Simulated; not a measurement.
# SnLiMgPd, PBE: a self-consistent calculation at fixed positions

Program: an electronic-structure code (development build), plane waves with its own PAW datasets. The cell is strained, with displaced atoms. It was generated, and needn't be a real material.

## Input

Lengths are in Å, energies in eV and positions fractional. Keys for the starting density, mixing and convergence are left out.

```yaml
crystal:
  lattice:
    - [-0.066524, 3.230965, 3.123853]
    - [3.140259, -0.137602, 3.194931]
    - [3.13095, 3.292734, -0.128293]
  atoms:
    - { symbol: Sn, position: [0.949615, 0.004096, 0.044765] }
    - { symbol: Li, position: [0.794652, 0.712723, 0.713536] }
    - { symbol: Mg, position: [0.54018, 0.395868, 0.528806] }
    - { symbol: Pd, position: [0.258338, 0.211477, 0.323605] }
kpoints:
  mp_grid: { grid: [5, 5, 5], shift: [0.0, 0.5, 0.5] }
magnetization:
  spin_polarized: false
scf:
  occupations: { method: fermi_dirac }
  lower_state_search: "off"
hamiltonian:
  pseudopotentials: { kind: paw }
  xc: pbe
basis:
  ecutwfc: 420
```

## Result

- Free energy: -15127.1841 eV per cell, -3781.7960 eV per atom (its zero depends on the PAW datasets)
- Energy extrapolated to zero smearing: -15127.1642 eV per cell
- Valence electrons: 45
- k-points at the start of the run: 63
- Spin: not polarised

Electrons near each atom are the smooth valence density's integral over a sphere (radii in Å: Sn 1.40, Li 1.40, Mg 1.40, Pd 1.40). The spheres may overlap, only waves up to 11 Å⁻¹ are summed, and the values aren't ionic charges.

| Atom | Electrons |
|---|---|
| Sn 1 | 12.40 |
| Li 2 | 2.92 |
| Mg 3 | 9.14 |
| Pd 4 | 17.44 |

Long-wave Fourier components of the smooth valence density, as the integral over the cell of the density times exp(-iG·r), in electrons:

| h k l | d, Å | Re | Im |
|---|---|---|---|
| 0 1 0 | 3.819 | 6.36 | -16.3 |
| 0 0 1 | 3.807 | -4.94 | -11.5 |
| 1 0 0 | 3.716 | 1.51 | -6.53 |
| 1 1 1 | 3.614 | 5.95 | 9.12 |
| 1 0 1 | 3.325 | 2.67 | 3.51 |
| 1 1 0 | 3.219 | 0.99 | 3.15 |
| 0 1 1 | 3.168 | 1.02 | 2.56 |
| 0 1 -1 | 2.387 | 19.2 | 12.4 |
| 1 -1 0 | 2.322 | 19.7 | -6.23 |
| 1 0 -1 | 2.280 | 20.6 | 5.70 |
| 1 1 2 | 2.266 | 19.9 | -6.59 |
| 2 1 1 | 2.245 | 21.5 | -1.18 |
| 1 2 1 | 2.237 | 19.9 | 4.97 |
| 1 -1 1 | 2.035 | -2.16 | 1.46 |

This state isn't known to be the ground state.
